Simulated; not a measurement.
# Cu2O4Ca4Ge4, r2SCAN: a self-consistent calculation at fixed positions

Program: an electronic-structure code (development build), plane waves with its own PAW datasets. The cell is a slab in vacuum. It was generated, and needn't be a real material.

## Input

Lengths are in Å, energies in eV and positions fractional. Keys for the starting density, mixing and convergence are left out.

```yaml
crystal:
  lattice:
    - [3.648137, 0.0, 0.0]
    - [1.666472, -8.366595, 0.0]
    - [0.0, 0.0, 23.11334431]
  atoms:
    - { symbol: Cu, position: [0.996089, 0.031509, 0.39591883] }
    - { symbol: Cu, position: [0.938883, 0.157609, 0.54621876] }
    - { symbol: O, position: [0.473913, 0.030684, 0.38253514] }
    - { symbol: O, position: [0.456801, 0.161517, 0.54327303] }
    - { symbol: O, position: [0.962152, 0.105986, 0.46363806] }
    - { symbol: O, position: [0.884082, 0.200985, 0.63082365] }
    - { symbol: Ca, position: [0.352306, 0.272367, 0.45316764] }
    - { symbol: Ca, position: [0.276107, 0.376971, 0.60657179] }
    - { symbol: Ca, position: [0.544795, 0.91986, 0.47675307] }
    - { symbol: Ca, position: [0.413609, 0.055609, 0.63224707] }
    - { symbol: Ge, position: [0.15314, 0.72229, 0.41872311] }
    - { symbol: Ge, position: [0.072263, 0.834282, 0.57314539] }
    - { symbol: Ge, position: [0.880794, 0.375558, 0.36775293] }
    - { symbol: Ge, position: [0.828082, 0.481312, 0.50930172] }
kpoints:
  mp_grid: { grid: [5, 2, 1], shift: [0.0, 0.5, 0.0] }
magnetization:
  spin_polarized: false
scf:
  occupations: { method: fermi_dirac }
  lower_state_search: "off"
hamiltonian:
  pseudopotentials: { kind: paw }
  xc: r2scan
efield:
  axis: 3
  dipole_correction: true
  amplitude: 0.08
basis:
  ecutwfc: 500
```

## Result

- Free energy: -40032.7703 eV per cell, -2859.4836 eV per atom (its zero depends on the PAW datasets)
- Energy extrapolated to zero smearing: -40032.6715 eV per cell
- Valence electrons: 158
- k-points at the start of the run: 5
- Spin: not polarised

Electrons near each atom are the smooth valence density's integral over a sphere (radii in Å: Cu 1.40, O 0.95, Ca 1.40, Ge 1.40). The spheres may overlap, only waves up to 11 Å⁻¹ are summed, and the values aren't ionic charges.

| Atom | Electrons |
|---|---|
| Cu 1 | 19.96 |
| Cu 2 | 19.79 |
| O 3 | 5.70 |
| O 4 | 5.86 |
| O 5 | 5.88 |
| O 6 | 5.74 |
| Ca 7 | 8.85 |
| Ca 8 | 8.57 |
| Ca 9 | 8.72 |
| Ca 10 | 8.83 |
| Ge 11 | 12.57 |
| Ge 12 | 12.71 |
| Ge 13 | 12.47 |
| Ge 14 | 12.74 |

Long-wave Fourier components of the smooth valence density, as its integral over the cell times exp(-iG·r), in electrons:

| h k l | d, Å | Re | Im |
|---|---|---|---|
| 0 0 1 | 23.113 | -135 | -6.53 |
| 0 0 2 | 11.557 | 76.8 | 9.28 |
| 0 1 0 | 8.367 | 33.6 | -34.3 |
| 0 1 1 | 7.867 | -23.7 | 28.5 |
| 0 1 -1 | 7.867 | -33.0 | 26.7 |
| 0 0 3 | 7.704 | -13.7 | -6.14 |
| 0 1 2 | 6.777 | 6.32 | -11.5 |
| 0 1 -2 | 6.777 | 23.2 | -12.7 |
| 0 0 4 | 5.778 | -27.6 | -2.24 |
| 0 1 3 | 5.668 | 12.2 | -5.44 |
| 0 1 -3 | 5.668 | -8.98 | 1.89 |
| 0 1 4 | 4.755 | -25.5 | 10.4 |
| 0 1 -4 | 4.755 | -3.62 | 0.58 |
| 0 0 5 | 4.623 | 36.3 | 12.6 |

This state isn't known to be the ground state.
